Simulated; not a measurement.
# Dy2I2O4H4, PBE: a self-consistent calculation at fixed positions

Program: an electronic-structure code (development build), plane waves with its own PAW datasets. The cell is a known structure type with other elements put in, at an estimated volume. It was generated, and needn't be a real material.

## Input

Lengths are in Å, energies in eV and positions fractional. Keys for the starting density, mixing and convergence are left out.

```yaml
crystal:
  lattice:
    - [6.674536, 0.0, 0.0]
    - [0.0, 3.928667, 0.0]
    - [-2.206555, 0.0, 6.779792]
  atoms:
    - { symbol: Dy, position: [0.28985, 0.25, 0.1169] }
    - { symbol: Dy, position: [0.71015, 0.75, 0.8831] }
    - { symbol: I, position: [0.2365, 0.75, 0.4321] }
    - { symbol: I, position: [0.7635, 0.25, 0.5679] }
    - { symbol: O, position: [0.1015, 0.75, 0.9096] }
    - { symbol: O, position: [0.8985, 0.25, 0.0904] }
    - { symbol: H, position: [0.1228, 0.75, 0.769] }
    - { symbol: H, position: [0.8772, 0.25, 0.231] }
    - { symbol: O, position: [0.5529, 0.75, 0.1632] }
    - { symbol: O, position: [0.4471, 0.25, 0.8368] }
    - { symbol: H, position: [0.6681, 0.75, 0.3032] }
    - { symbol: H, position: [0.3319, 0.25, 0.6968] }
kpoints:
  mp_grid: { grid: [3, 5, 3], shift: [0.5, 0.5, 0.5] }
magnetization:
  spin_polarized: false
scf:
  occupations: { method: fermi_dirac }
  lower_state_search: "off"
hamiltonian:
  pseudopotentials: { kind: paw }
  xc: pbe
basis:
  ecutwfc: 420
```

## Result

- Free energy: -38571.6424 eV per cell, -3214.3035 eV per atom (its zero depends on the PAW datasets)
- Energy extrapolated to zero smearing: -38570.8113 eV per cell
- Valence electrons: 102
- k-points at the start of the run: 15
- Spin: not polarised

Electrons near each atom are the smooth valence density's integral over a sphere (radii in Å: Dy 1.40, I 1.40, O 0.95, H 0.66). The spheres may overlap, only waves up to 11 Å⁻¹ are summed, and the values aren't ionic charges.

| Atom | Electrons |
|---|---|
| Dy 1 | 17.66 |
| Dy 2 | 17.66 |
| I 3 | 15.16 |
| I 4 | 15.16 |
| O 5 | 5.72 |
| O 6 | 5.72 |
| H 7 | 0.86 |
| H 8 | 0.86 |
| O 9 | 5.72 |
| O 10 | 5.72 |
| H 11 | 0.86 |
| H 12 | 0.86 |

Long-wave Fourier components of the smooth valence density, as its integral over the cell times exp(-iG·r), in electrons:

| h k l | d, Å | Re | Im |
|---|---|---|---|
| 0 0 1 | 6.780 | 14.1 | 0.00 |
| 1 0 0 | 6.347 | -7.39 | 0.00 |
| 1 0 -1 | 5.573 | 18.8 | 0.00 |
| 1 0 1 | 4.050 | -26.7 | 0.00 |
| 1 0 -2 | 3.469 | 9.58 | 0.00 |
| 0 1 1 | 3.399 | -5.99 | 0.00 |
| 0 1 -1 | 3.399 | 5.99 | 0.00 |
| 0 0 2 | 3.390 | 15.0 | 0.00 |
| 1 1 0 | 3.341 | -1.75 | 0.00 |
| 1 -1 0 | 3.341 | 1.75 | 0.00 |
| 2 0 -1 | 3.292 | 1.44 | 0.00 |
| 1 1 -1 | 3.211 | -26.9 | 0.00 |
| 1 -1 -1 | 3.211 | 26.9 | 0.00 |
| 2 0 0 | 3.173 | -34.3 | 0.00 |

This state isn't known to be the ground state.
